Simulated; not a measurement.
# Au4Yb4Mg4, PBE: a self-consistent calculation at fixed positions

Program: an electronic-structure code (development build), plane waves with its own PAW datasets. The cell is strained, with displaced atoms. It was generated, and needn't be a real material.

## Input

Lengths are in Å, energies in eV and positions fractional. Keys for the starting density, mixing and convergence are left out.

```yaml
crystal:
  lattice:
    - [7.309609, -0.005515, -0.001969]
    - [-0.003258, 4.326093, 0.003217]
    - [-0.002306, 0.006376, 8.601741]
  atoms:
    - { symbol: Au, position: [0.269669, 0.244363, 0.376212] }
    - { symbol: Au, position: [0.227802, 0.78628, 0.853682] }
    - { symbol: Au, position: [0.768526, 0.258189, 0.121608] }
    - { symbol: Au, position: [0.727244, 0.76415, 0.614796] }
    - { symbol: Yb, position: [0.04972, 0.279085, 0.672288] }
    - { symbol: Yb, position: [0.456285, 0.750049, 0.160805] }
    - { symbol: Yb, position: [0.535402, 0.285891, 0.815854] }
    - { symbol: Yb, position: [0.951738, 0.736264, 0.324074] }
    - { symbol: Mg, position: [0.15883, 0.273881, 0.056545] }
    - { symbol: Mg, position: [0.373342, 0.782755, 0.546543] }
    - { symbol: Mg, position: [0.62313, 0.21869, 0.424762] }
    - { symbol: Mg, position: [0.862861, 0.769993, 0.934401] }
kpoints:
  mp_grid: { grid: [3, 4, 2], shift: [0.5, 0.5, 0.5] }
magnetization:
  spin_polarized: false
scf:
  occupations: { method: fermi_dirac }
  lower_state_search: "off"
hamiltonian:
  pseudopotentials: { kind: paw }
  xc: pbe
basis:
  ecutwfc: 420
```

## Result

- Free energy: -115480.4052 eV per cell, -9623.3671 eV per atom (its zero depends on the PAW datasets)
- Energy extrapolated to zero smearing: -115480.1830 eV per cell
- Valence electrons: 212
- k-points at the start of the run: 12
- Spin: not polarised

Electrons near each atom are the smooth valence density's integral over a sphere (radii in Å: Au 1.40, Yb 1.40, Mg 1.40). The spheres may overlap, only waves up to 11 Å⁻¹ are summed, and the values aren't ionic charges.

| Atom | Electrons |
|---|---|
| Au 1 | 17.96 |
| Au 2 | 17.94 |
| Au 3 | 17.91 |
| Au 4 | 17.93 |
| Yb 5 | 22.03 |
| Yb 6 | 22.02 |
| Yb 7 | 22.01 |
| Yb 8 | 22.01 |
| Mg 9 | 9.02 |
| Mg 10 | 9.16 |
| Mg 11 | 9.12 |
| Mg 12 | 9.03 |

Long-wave Fourier components of the smooth valence density, as its integral over the cell times exp(-iG·r), in electrons:

| h k l | d, Å | Re | Im |
|---|---|---|---|
| 0 0 1 | 8.602 | -2.01 | 1.34 |
| 1 0 0 | 7.310 | -2.96 | -2.21 |
| 1 0 -1 | 5.572 | -13.9 | -0.10 |
| 1 0 1 | 5.569 | -6.54 | 0.31 |
| 0 1 0 | 4.326 | -2.00 | 0.33 |
| 0 0 2 | 4.301 | -22.0 | -1.33 |
| 0 1 1 | 3.867 | 11.4 | -1.43 |
| 0 1 -1 | 3.862 | -16.2 | 1.17 |
| 1 -1 0 | 3.725 | 1.15 | -2.84 |
| 1 1 0 | 3.720 | -6.71 | -0.72 |
| 1 0 -2 | 3.708 | -23.7 | 0.37 |
| 1 0 2 | 3.706 | 19.0 | 4.90 |
| 2 0 0 | 3.655 | 4.71 | 0.88 |
| 1 -1 -1 | 3.421 | -18.9 | -3.74 |

This state isn't known to be the ground state.
